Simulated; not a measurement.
# K2NaAlF6, a composed functional: a self-consistent calculation at fixed positions

Program: an electronic-structure code (development build), plane waves with its own PAW datasets. The cell is a slab in vacuum. It was generated, and needn't be a real material.

## Input

Lengths are in Å, energies in eV and positions fractional. Keys for the starting density, mixing and convergence are left out.

```yaml
crystal:
  lattice:
    - [5.65136, 0.0, 0.0]
    - [2.800596, 5.021162, 0.0]
    - [0.0, 0.0, 13.934548]
  atoms:
    - { symbol: K, position: [0.457236, 0.439468, 0.21179] }
    - { symbol: K, position: [0.818721, 0.769671, 0.042248] }
    - { symbol: Na, position: [0.809648, 0.744785, 0.31548] }
    - { symbol: Al, position: [0.12186, 0.107509, 0.122961] }
    - { symbol: F, position: [0.400886, 0.955353, 0.206864] }
    - { symbol: F, position: [0.299368, 0.245083, 0.053585] }
    - { symbol: F, position: [0.865093, 0.245466, 0.052264] }
    - { symbol: F, position: [0.995237, 0.959412, 0.216898] }
    - { symbol: F, position: [0.988937, 0.377489, 0.203965] }
    - { symbol: F, position: [0.283291, 0.814968, 0.045095] }
kpoints:
  mp_grid: { grid: [4, 4, 1], shift: [0.5, 0.5, 0.0] }
magnetization:
  spin_polarized: false
scf:
  occupations: { method: fermi_dirac }
  lower_state_search: "off"
hamiltonian:
  pseudopotentials: { kind: paw }
  xc: { exchange: { rpw86: 0.67, slater: 0.33 }, correlation: pbe }
basis:
  ecutwfc: 420
```

## Result

- Free energy: -9914.9167 eV per cell, -991.4917 eV per atom (its zero depends on the PAW datasets)
- Energy extrapolated to zero smearing: -9914.9166 eV per cell
- Valence electrons: 72
- k-points at the start of the run: 8
- Spin: not polarised

Electrons near each atom are the smooth valence density's integral over a sphere (radii in Å: K 1.40, Na 1.40, Al 1.40, F 0.96). The spheres may overlap, only waves up to 11 Å⁻¹ are summed, and the values aren't ionic charges.

| Atom | Electrons |
|---|---|
| K 1 | 7.81 |
| K 2 | 7.80 |
| Na 3 | 8.15 |
| Al 4 | 5.46 |
| F 5 | 6.74 |
| F 6 | 6.72 |
| F 7 | 6.80 |
| F 8 | 6.72 |
| F 9 | 6.75 |
| F 10 | 6.72 |

Long-wave Fourier components of the smooth valence density, as its integral over the cell times exp(-iG·r), in electrons:

| h k l | d, Å | Re | Im |
|---|---|---|---|
| 0 0 1 | 13.934 | 34.5 | -47.3 |
| 0 0 2 | 6.967 | -7.09 | -25.9 |
| 0 1 0 | 5.021 | 6.28 | 2.81 |
| 1 0 0 | 4.936 | 8.73 | -0.47 |
| 1 1 0 | 4.915 | -5.39 | -5.41 |
| 0 1 1 | 4.724 | 6.71 | -7.93 |
| 0 1 -1 | 4.724 | 2.37 | -1.54 |
| 1 0 1 | 4.652 | 3.76 | -11.6 |
| 1 0 -1 | 4.652 | 2.84 | -0.70 |
| 0 0 3 | 4.645 | 4.55 | 0.27 |
| 1 1 1 | 4.635 | -1.60 | -2.00 |
| 1 1 -1 | 4.635 | 4.82 | -9.32 |
| 0 1 2 | 4.074 | -7.85 | -5.12 |
| 0 1 -2 | 4.074 | 10.7 | 1.29 |

This state isn't known to be the ground state.
